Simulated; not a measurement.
# Ba4Ca2Mo2O12, PBEsol: a self-consistent calculation at fixed positions

Program: an electronic-structure code (development build), plane waves with its own PAW datasets. The cell is a slab in vacuum. It was generated, and needn't be a real material.

## Input

Lengths are in Å, energies in eV and positions fractional. Keys for the starting density, mixing and convergence are left out.

```yaml
crystal:
  lattice:
    - [8.41953, 0.0, 0.0]
    - [-0.020211, -5.927523, 0.0]
    - [0.0, 0.0, 22.84226368]
  atoms:
    - { symbol: Ba, position: [0.362471, 0.616528, 0.39800319] }
    - { symbol: Ba, position: [0.850135, 0.091607, 0.52651371] }
    - { symbol: Ba, position: [0.877479, 0.66028, 0.39510483] }
    - { symbol: Ba, position: [0.355183, 0.104641, 0.52841248] }
    - { symbol: Ca, position: [0.118114, 0.120168, 0.4027305] }
    - { symbol: Ca, position: [0.612875, 0.577043, 0.52474597] }
    - { symbol: Mo, position: [0.611063, 0.106994, 0.3940558] }
    - { symbol: Mo, position: [0.121218, 0.600042, 0.52610649] }
    - { symbol: O, position: [0.61114, 0.887665, 0.45799485] }
    - { symbol: O, position: [0.121084, 0.358213, 0.59001025] }
    - { symbol: O, position: [0.37837, 0.096226, 0.39457129] }
    - { symbol: O, position: [0.851768, 0.59905, 0.53381848] }
    - { symbol: O, position: [0.101536, 0.84023, 0.47391312] }
    - { symbol: O, position: [0.592672, 0.332683, 0.60594421] }
    - { symbol: O, position: [0.846428, 0.108285, 0.40114401] }
    - { symbol: O, position: [0.334845, 0.617931, 0.52402256] }
    - { symbol: O, position: [0.102424, 0.355572, 0.4743274] }
    - { symbol: O, position: [0.617221, 0.885346, 0.60486928] }
    - { symbol: O, position: [0.615649, 0.340297, 0.45877398] }
    - { symbol: O, position: [0.10867, 0.839868, 0.58856577] }
kpoints:
  mp_grid: { grid: [2, 3, 1], shift: [0.5, 0.5, 0.0] }
magnetization:
  spin_polarized: false
scf:
  occupations: { method: fermi_dirac }
hamiltonian:
  pseudopotentials: { kind: paw }
  xc: pbesol
basis:
  ecutwfc: 420
efield:
  axis: 3
  dipole_correction: true
```

## Result

- Free energy: -43564.5067 eV per cell, -2178.2253 eV per atom (its zero depends on the PAW datasets)
- Energy extrapolated to zero smearing: -43564.1202 eV per cell
- Valence electrons: 160
- k-points at the start of the run: 3
- Spin: not polarised

Electrons near each atom are the smooth valence density's integral over a sphere (radii in Å: Ba 1.40, Ca 1.40, Mo 1.40, O 0.95). The spheres may overlap, only waves up to 11 Å⁻¹ are summed, and the values aren't ionic charges.

| Atom | Electrons |
|---|---|
| Ba 1 | 7.34 |
| Ba 2 | 7.34 |
| Ba 3 | 7.35 |
| Ba 4 | 7.33 |
| Ca 5 | 8.78 |
| Ca 6 | 8.99 |
| Mo 7 | 12.95 |
| Mo 8 | 13.64 |
| O 9 | 5.59 |
| O 10 | 5.41 |
| O 11 | 5.64 |
| O 12 | 5.55 |
| O 13 | 5.71 |
| O 14 | 5.24 |
| O 15 | 5.63 |
| O 16 | 5.72 |
| O 17 | 5.72 |
| O 18 | 5.21 |
| O 19 | 5.61 |
| O 20 | 5.43 |

Long-wave Fourier components of the smooth valence density, as its integral over the cell times exp(-iG·r), in electrons:

| h k l | d, Å | Re | Im |
|---|---|---|---|
| 0 0 1 | 22.842 | -141 | -14.8 |
| 0 0 2 | 11.421 | 93.6 | 20.3 |
| 1 0 0 | 8.419 | -0.71 | -0.47 |
| 1 0 1 | 7.900 | 1.54 | 4.53 |
| 1 0 -1 | 7.900 | -3.57 | -1.28 |
| 0 0 3 | 7.614 | -37.9 | -13.6 |
| 1 0 2 | 6.777 | 0.50 | -9.42 |
| 1 0 -2 | 6.777 | 9.62 | 0.80 |
| 0 1 0 | 5.928 | 3.07 | -0.95 |
| 0 1 1 | 5.737 | -6.38 | -11.9 |
| 0 1 -1 | 5.737 | 6.46 | 10.2 |
| 0 0 4 | 5.711 | -5.03 | -1.21 |
| 1 0 3 | 5.647 | -3.10 | 13.0 |
| 1 0 -3 | 5.647 | -14.5 | 0.57 |

This state isn't known to be the ground state.
